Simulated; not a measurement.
# InBa2Cl6Na, a composed functional: a self-consistent calculation at fixed positions

Program: an electronic-structure code (development build), plane waves with its own PAW datasets. The cell is a known structure type with other elements put in, at an estimated volume, with no exact symmetry. It was generated, and needn't be a real material.

## Input

Lengths are in Å, energies in eV and positions fractional. Keys for the starting density, mixing and convergence are left out.

```yaml
crystal:
  lattice:
    - [0.04258536, 5.18155658, 5.01813185]
    - [5.00154886, 0.06654099, 4.99417522]
    - [5.02525065, 5.18130272, 0.04283921]
  atoms:
    - { symbol: In, position: [0.510423, 0.485835, 0.513062] }
    - { symbol: Ba, position: [0.280731, 0.234749, 0.239724] }
    - { symbol: Ba, position: [0.746634, 0.7472, 0.753251] }
    - { symbol: Cl, position: [0.746821, 0.255697, 0.263108] }
    - { symbol: Cl, position: [0.262015, 0.734613, 0.24606] }
    - { symbol: Cl, position: [0.274677, 0.74395, 0.742038] }
    - { symbol: Cl, position: [0.71394, 0.283712, 0.740376] }
    - { symbol: Cl, position: [0.259391, 0.250996, 0.755207] }
    - { symbol: Cl, position: [0.736449, 0.739983, 0.260532] }
    - { symbol: Na, position: [0.016111, 0.012501, 0.980211] }
kpoints:
  mp_grid: { grid: [3, 3, 3], shift: [0.0, 0.0, 0.5] }
magnetization:
  spin_polarized: false
scf:
  occupations: { method: fermi_dirac, width: 0.0172 }
  lower_state_search: "off"
hamiltonian:
  pseudopotentials: { kind: paw }
  xc:
    exchange: { pbe: { weight: 1.0, kappa: 0.522, mu: 0.1046 } }
    correlation: pbe
basis:
  ecutwfc: 420
```

## Result

- Free energy: -24954.7361 eV per cell, -2495.4736 eV per atom (its zero depends on the PAW datasets)
- Energy extrapolated to zero smearing: -24954.7341 eV per cell
- Valence electrons: 84
- k-points at the start of the run: 14
- Spin: not polarised

Electrons near each atom are the smooth valence density's integral over a sphere (radii in Å: In 1.40, Ba 1.40, Cl 1.28, Na 1.40). The spheres may overlap, only waves up to 11 Å⁻¹ are summed, and the values aren't ionic charges.

| Atom | Electrons |
|---|---|
| In 1 | 11.97 |
| Ba 2 | 7.30 |
| Ba 3 | 7.30 |
| Cl 4 | 6.26 |
| Cl 5 | 6.20 |
| Cl 6 | 6.26 |
| Cl 7 | 6.34 |
| Cl 8 | 6.27 |
| Cl 9 | 6.26 |
| Na 10 | 8.54 |

Long-wave Fourier components of the smooth valence density, as its integral over the cell times exp(-iG·r), in electrons:

| h k l | d, Å | Re | Im |
|---|---|---|---|
| 1 1 1 | 5.878 | -3.87 | 0.14 |
| 1 0 0 | 5.812 | -8.01 | -0.12 |
| 0 0 1 | 5.812 | -3.40 | 1.85 |
| 0 1 0 | 5.777 | -4.86 | -1.39 |
| 1 0 1 | 5.147 | 16.6 | -3.15 |
| 0 1 1 | 4.992 | 16.5 | -0.81 |
| 1 1 0 | 4.984 | 16.4 | -1.77 |
| 1 1 2 | 3.607 | 16.1 | -1.12 |
| 2 1 1 | 3.604 | 16.0 | -5.54 |
| 1 -1 0 | 3.560 | 16.2 | -3.37 |
| 0 1 -1 | 3.558 | 15.9 | 0.66 |
| 1 2 1 | 3.534 | 15.7 | 0.32 |
| 1 0 -1 | 3.521 | 15.5 | -2.20 |
| 2 1 2 | 3.110 | -1.22 | 1.66 |

This state isn't known to be the ground state.
